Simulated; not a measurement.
# Ni2Si2Ag, PBE: a self-consistent calculation at fixed positions

Program: an electronic-structure code (development build), plane waves with its own PAW datasets. The cell is disordered. It was generated, and needn't be a real material.

## Input

Lengths are in Å, energies in eV and positions fractional. Keys for the starting density, mixing and convergence are left out.

```yaml
crystal:
  lattice:
    - [3.680694, 0.272117, -0.163882]
    - [0.002597, 4.195544, -0.451981]
    - [0.272673, -0.105859, 4.853314]
  atoms:
    - { symbol: Ni, position: [0.675006, 0.625415, 0.281005] }
    - { symbol: Ni, position: [0.766867, 0.260345, 0.69753] }
    - { symbol: Si, position: [0.203641, 0.349933, 0.035605] }
    - { symbol: Si, position: [0.291462, 0.112572, 0.40331] }
    - { symbol: Ag, position: [0.342611, 0.790698, 0.785536] }
kpoints:
  mp_grid: { grid: [5, 4, 4], shift: [0.5, 0.0, 0.5] }
magnetization:
  spin_polarized: false
scf:
  occupations: { method: fermi_dirac }
  lower_state_search: "off"
hamiltonian:
  pseudopotentials: { kind: paw }
  xc: pbe
basis:
  ecutwfc: 420
```

## Result

- Free energy: -20540.8283 eV per cell, -4108.1657 eV per atom (its zero depends on the PAW datasets)
- Energy extrapolated to zero smearing: -20540.7880 eV per cell
- Valence electrons: 63
- k-points at the start of the run: 40
- Spin: not polarised

Electrons near each atom are the smooth valence density's integral over a sphere (radii in Å: Ni 1.38, Si 1.40, Ag 1.40). The spheres may overlap, only waves up to 11 Å⁻¹ are summed, and the values aren't ionic charges.

| Atom | Electrons |
|---|---|
| Ni 1 | 17.58 |
| Ni 2 | 17.81 |
| Si 3 | 3.76 |
| Si 4 | 3.63 |
| Ag 5 | 18.29 |

Long-wave Fourier components of the smooth valence density, as its integral over the cell times exp(-iG·r), in electrons:

| h k l | d, Å | Re | Im |
|---|---|---|---|
| 0 0 1 | 4.821 | -4.35 | 13.1 |
| 0 1 0 | 4.171 | -7.69 | 7.16 |
| 1 0 0 | 3.682 | -13.0 | 12.8 |
| 0 1 -1 | 3.379 | -8.48 | -6.76 |
| 0 1 1 | 2.970 | 11.4 | 16.3 |
| 1 0 1 | 2.955 | 8.14 | -8.28 |
| 1 0 -1 | 2.898 | -8.60 | -9.89 |
| 1 1 0 | 2.878 | 15.5 | -24.3 |
| 1 -1 0 | 2.656 | -10.7 | 0.26 |
| 1 1 -1 | 2.555 | 0.03 | -21.4 |
| 1 -1 1 | 2.429 | -7.86 | -30.6 |
| 0 0 2 | 2.410 | -29.5 | 1.82 |
| 1 1 1 | 2.395 | -3.55 | 23.3 |
| 1 -1 -1 | 2.236 | 6.57 | 31.9 |

This state isn't known to be the ground state.
